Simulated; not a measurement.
# PbTiO3, r2SCAN with spin-orbit coupling: a self-consistent calculation at fixed positions

Program: an electronic-structure code (development build), plane waves with its own PAW datasets. The cell matches entry 2107530 of the Crystallography Open Database, at 0.992 times its volume per atom.

## Input

Lengths are in Å, energies in eV and positions fractional. Keys for the starting density, mixing and convergence are left out.

```yaml
crystal:
  lattice:
    - [3.953723, 0.0, 0.0]
    - [0.0, 3.953723, 0.0]
    - [0.0, 0.0, 3.953723]
  atoms:
    - { symbol: Pb, position: [0.0, 0.0, 0.0] }
    - { symbol: Ti, position: [0.5, 0.5, 0.5] }
    - { symbol: O, position: [0.0, 0.5, 0.5] }
    - { symbol: O, position: [0.5, 0.0, 0.5] }
    - { symbol: O, position: [0.5, 0.5, 0.0] }
kpoints:
  mp_grid: { grid: [5, 5, 5], shift: [0.5, 0.5, 0.5] }
magnetization:
  noncollinear: true
  spin_orbit: true
scf:
  occupations: { method: methfessel_paxton, width: 0.2679 }
hamiltonian:
  pseudopotentials: { kind: paw_fr }
  xc: r2scan
basis:
  ecutwfc: 500
```

## Result

- Free energy: -16101.1807 eV per cell, -3220.2361 eV per atom (its zero depends on the PAW datasets)
- Energy extrapolated to zero smearing: -16101.1807 eV per cell
- Valence electrons: 44
- k-points at the start of the run: 10
- Spin: spinor wavefunctions, with every site's spin moment under 0.01 μB

Electrons near each atom are the smooth valence density's integral over a sphere (radii in Å: Pb 1.40, Ti 1.40, O 0.95). The spheres may overlap, only waves up to 11 Å⁻¹ are summed, and the values aren't ionic charges.

| Atom | Electrons |
|---|---|
| Pb 1 | 11.78 |
| Ti 2 | 11.78 |
| O 3 | 5.72 |
| O 4 | 5.72 |
| O 5 | 5.72 |

Long-wave Fourier components of the smooth valence density, as its integral over the cell times exp(-iG·r), in electrons:

| h k l | d, Å | Re | Im |
|---|---|---|---|
| 0 0 1 | 3.954 | -4.34 | 0.00 |
| 0 1 0 | 3.954 | -4.34 | 0.00 |
| 1 0 0 | 3.954 | -4.34 | 0.00 |
| 0 1 1 | 2.796 | 9.31 | 0.00 |
| 0 1 -1 | 2.796 | 9.31 | 0.00 |
| 1 0 1 | 2.796 | 9.31 | 0.00 |
| 1 0 -1 | 2.796 | 9.31 | 0.00 |
| 1 1 0 | 2.796 | 9.31 | 0.00 |
| 1 -1 0 | 2.796 | 9.31 | 0.00 |
| 1 1 1 | 2.283 | 10.6 | 0.00 |
| 1 1 -1 | 2.283 | 10.6 | 0.00 |
| 1 -1 1 | 2.283 | 10.6 | 0.00 |
| 1 -1 -1 | 2.283 | 10.6 | 0.00 |
| 0 0 2 | 1.977 | 17.9 | 0.00 |

This state isn't known to be the ground state.
